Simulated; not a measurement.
# CaF6Pd, PBE with spin-orbit coupling: a self-consistent calculation at fixed positions

Program: an electronic-structure code (development build), plane waves with its own PAW datasets. The cell matches entry 1537399 of the Crystallography Open Database, at 1.013 times its volume per atom.

## Input

Lengths are in Å, energies in eV and positions fractional. Keys for the starting density, mixing and convergence are left out.

```yaml
crystal:
  lattice:
    - [2.606135, 4.513957, 0.0]
    - [-2.606135, 4.513957, 0.0]
    - [-2.606135, 1.504649, 4.884199]
  atoms:
    - { symbol: Ca, position: [0.5, 0.0, 0.5] }
    - { symbol: F, position: [0.249, 0.846, 0.79] }
    - { symbol: F, position: [0.905, 0.459, 0.79] }
    - { symbol: F, position: [0.636, 0.115, 0.79] }
    - { symbol: F, position: [0.751, 0.154, 0.21] }
    - { symbol: F, position: [0.095, 0.541, 0.21] }
    - { symbol: F, position: [0.364, 0.885, 0.21] }
    - { symbol: Pd, position: [0.0, 0.0, 0.0], spin: 1, spin_axis: [-0.45428, 0.26228, 0.85137] }
kpoints:
  mp_grid: { grid: [4, 5, 4], shift: [0.5, 0.5, 0.0] }
magnetization:
  noncollinear: true
  spin_orbit: true
scf:
  occupations: { method: cold, width: 0.0163 }
hamiltonian:
  pseudopotentials: { kind: paw_fr }
  xc: pbe
basis:
  ecutwfc: 420
```

## Result

- Free energy: -13643.6064 eV per cell, -1705.4508 eV per atom (its zero depends on the PAW datasets)
- Energy extrapolated to zero smearing: -13643.6064 eV per cell
- Valence electrons: 70
- k-points at the start of the run: 40
- Spin: spinor wavefunctions, with every site's spin moment under 0.01 μB

Electrons near each atom are the smooth valence density's integral over a sphere (radii in Å: Ca 1.40, F 0.96, Pd 1.40). The spheres may overlap, only waves up to 11 Å⁻¹ are summed, and the values aren't ionic charges.

| Atom | Electrons |
|---|---|
| Ca 1 | 8.62 |
| F 2 | 6.71 |
| F 3 | 6.71 |
| F 4 | 6.71 |
| F 5 | 6.71 |
| F 6 | 6.71 |
| F 7 | 6.71 |
| Pd 8 | 18.23 |

Long-wave Fourier components of the smooth valence density, as its integral over the cell times exp(-iG·r), in electrons:

| h k l | d, Å | Re | Im |
|---|---|---|---|
| 0 0 1 | 4.884 | 16.8 | 0.00 |
| 1 1 0 | 4.314 | 9.01 | 0.00 |
| 0 1 1 | 4.314 | 9.01 | 0.00 |
| 1 0 0 | 4.314 | 9.01 | 0.00 |
| 0 1 0 | 3.843 | 24.0 | 0.00 |
| 1 0 -1 | 3.843 | 24.0 | 0.00 |
| 1 1 1 | 3.843 | 24.0 | 0.00 |
| 1 1 -1 | 2.844 | 13.4 | 0.00 |
| 0 1 2 | 2.844 | 13.4 | 0.00 |
| 1 0 1 | 2.844 | 13.4 | 0.00 |
| 1 -1 -1 | 2.606 | 0.72 | 0.00 |
| 1 2 1 | 2.606 | 0.72 | 0.00 |
| 2 1 0 | 2.606 | 0.72 | 0.00 |
| 0 1 -1 | 2.458 | 4.70 | 0.00 |

This state isn't known to be the ground state.
